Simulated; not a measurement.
# LaSi2Co2, r2SCAN +U: a self-consistent calculation at fixed positions

Program: an electronic-structure code (development build), plane waves with its own PAW datasets. The cell matches entry 1521864 of the Crystallography Open Database, at 1.006 times its volume per atom.

## Input

Lengths are in Å, energies in eV and positions fractional. Keys for the starting density, mixing and convergence are left out.

```yaml
crystal:
  lattice:
    - [-2.01295206, 2.01295206, 5.04991458]
    - [2.01295206, -2.01295206, 5.04991458]
    - [2.01295206, 2.01295206, -5.04991458]
  atoms:
    - { symbol: La, position: [0.0, 0.0, 0.0] }
    - { symbol: Si, position: [0.38, 0.38, 0.0] }
    - { symbol: Si, position: [0.62, 0.62, 0.0] }
    - { symbol: Co, position: [0.75, 0.25, 0.5] }
    - { symbol: Co, position: [0.25, 0.75, 0.5] }
kpoints:
  mp_grid: { grid: [5, 5, 6], shift: [0.0, 0.0, 0.0] }
magnetization:
  spin_polarized: false
scf:
  occupations: { method: tetrahedron }
  lower_state_search: "off"
hamiltonian:
  pseudopotentials: { kind: paw }
  xc: r2scan
  hubbard:
    projectors: all-electron-ortho-atomic
    sites: [{ species: Co, l: d, u_eff: 6.01 }]
basis:
  ecutwfc: 500
```

## Result

- Free energy: -17800.0935 eV per cell, -3560.0187 eV per atom (its zero depends on the PAW datasets)
- Valence electrons: 53
- k-points at the start of the run: 48
- Spin: not polarised

Electrons near each atom are the smooth valence density's integral over a sphere (radii in Å: La 1.40, Si 1.40, Co 1.39). The spheres may overlap, only waves up to 11 Å⁻¹ are summed, and the values aren't ionic charges.

| Atom | Electrons |
|---|---|
| La 1 | 8.26 |
| Si 2 | 3.64 |
| Si 3 | 3.64 |
| Co 4 | 16.80 |
| Co 5 | 16.80 |

Eigenvalues of the Hubbard occupation matrices (for one spin):

- Co 4 3d: 0.38 0.87 0.90 0.90 0.94
- Co 5 3d: 0.38 0.87 0.90 0.90 0.94

Long-wave Fourier components of the smooth valence density, as its integral over the cell times exp(-iG·r), in electrons:

| h k l | d, Å | Re | Im |
|---|---|---|---|
| 1 1 -1 | 5.050 | -22.7 | 0.00 |
| 0 1 0 | 3.740 | 2.93 | 0.00 |
| 0 1 -1 | 3.740 | 2.93 | 0.00 |
| 1 0 0 | 3.740 | 2.93 | 0.00 |
| 1 0 -1 | 3.740 | 2.93 | 0.00 |
| 0 0 1 | 2.847 | -19.3 | 0.00 |
| 1 -1 0 | 2.847 | -19.3 | 0.00 |
| 1 2 -2 | 2.583 | 3.73 | 0.00 |
| 1 2 -1 | 2.583 | 3.73 | 0.00 |
| 2 1 -2 | 2.583 | 3.73 | 0.00 |
| 2 1 -1 | 2.583 | 3.73 | 0.00 |
| 2 2 -2 | 2.525 | 24.3 | 0.00 |
| 0 2 -1 | 2.480 | 25.4 | 0.00 |
| 1 1 0 | 2.480 | 25.4 | 0.00 |

This state isn't known to be the ground state.
